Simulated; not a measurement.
# Cs2SbAgCl6, PBE: a self-consistent calculation at fixed positions

Program: an electronic-structure code (development build), plane waves with its own PAW datasets. The cell is strained, with displaced atoms. It was generated, and needn't be a real material.

## Input

Lengths are in Å, energies in eV and positions fractional. Keys for the starting density, mixing and convergence are left out.

```yaml
crystal:
  lattice:
    - [-0.057254, 5.212782, 5.111124]
    - [5.336213, -0.21553, 5.2694]
    - [5.356739, 5.391585, -0.236057]
  atoms:
    - { symbol: Cs, position: [0.254789, 0.236468, 0.259399] }
    - { symbol: Cs, position: [0.749479, 0.744351, 0.745602] }
    - { symbol: Sb, position: [0.991217, 0.00983, 0.998136] }
    - { symbol: Ag, position: [0.499059, 0.509803, 0.492603] }
    - { symbol: Cl, position: [0.75452, 0.25814, 0.245763] }
    - { symbol: Cl, position: [0.251257, 0.753962, 0.226572] }
    - { symbol: Cl, position: [0.250427, 0.756029, 0.752999] }
    - { symbol: Cl, position: [0.748447, 0.250159, 0.746061] }
    - { symbol: Cl, position: [0.242395, 0.232303, 0.752868] }
    - { symbol: Cl, position: [0.731823, 0.761056, 0.244019] }
kpoints:
  mp_grid: { grid: [3, 3, 3], shift: [0.5, 0.0, 0.0] }
magnetization:
  spin_polarized: false
scf:
  occupations: { method: fermi_dirac }
  lower_state_search: "off"
hamiltonian:
  pseudopotentials: { kind: paw }
  xc: pbe
basis:
  ecutwfc: 420
```

## Result

- Free energy: -31906.4333 eV per cell, -3190.6433 eV per atom (its zero depends on the PAW datasets)
- Energy extrapolated to zero smearing: -31906.4332 eV per cell
- Valence electrons: 94
- k-points at the start of the run: 14
- Spin: not polarised

Electrons near each atom are the smooth valence density's integral over a sphere (radii in Å: Cs 1.40, Sb 1.40, Ag 1.40, Cl 1.28). The spheres may overlap, only waves up to 11 Å⁻¹ are summed, and the values aren't ionic charges.

| Atom | Electrons |
|---|---|
| Cs 1 | 6.68 |
| Cs 2 | 6.68 |
| Sb 3 | 12.82 |
| Ag 4 | 17.88 |
| Cl 5 | 6.20 |
| Cl 6 | 6.20 |
| Cl 7 | 6.20 |
| Cl 8 | 6.20 |
| Cl 9 | 6.22 |
| Cl 10 | 6.22 |

Long-wave Fourier components of the smooth valence density, as its integral over the cell times exp(-iG·r), in electrons:

| h k l | d, Å | Re | Im |
|---|---|---|---|
| 0 0 1 | 6.360 | -3.51 | -0.59 |
| 0 1 0 | 6.326 | -2.81 | 0.35 |
| 1 0 0 | 6.082 | -4.92 | 0.59 |
| 1 1 1 | 5.995 | -2.99 | 0.36 |
| 1 0 1 | 5.399 | 27.8 | 1.94 |
| 0 1 1 | 5.375 | 27.7 | 0.26 |
| 1 1 0 | 5.297 | 27.8 | -3.54 |
| 0 1 -1 | 3.928 | 24.7 | -1.29 |
| 1 -1 0 | 3.824 | 24.1 | 1.70 |
| 1 0 -1 | 3.801 | 24.2 | -1.38 |
| 1 1 2 | 3.795 | 24.3 | 0.97 |
| 1 2 1 | 3.745 | 24.1 | -0.54 |
| 2 1 1 | 3.649 | 23.8 | -2.30 |
| 1 -1 1 | 3.319 | -4.12 | -0.25 |

This state isn't known to be the ground state.
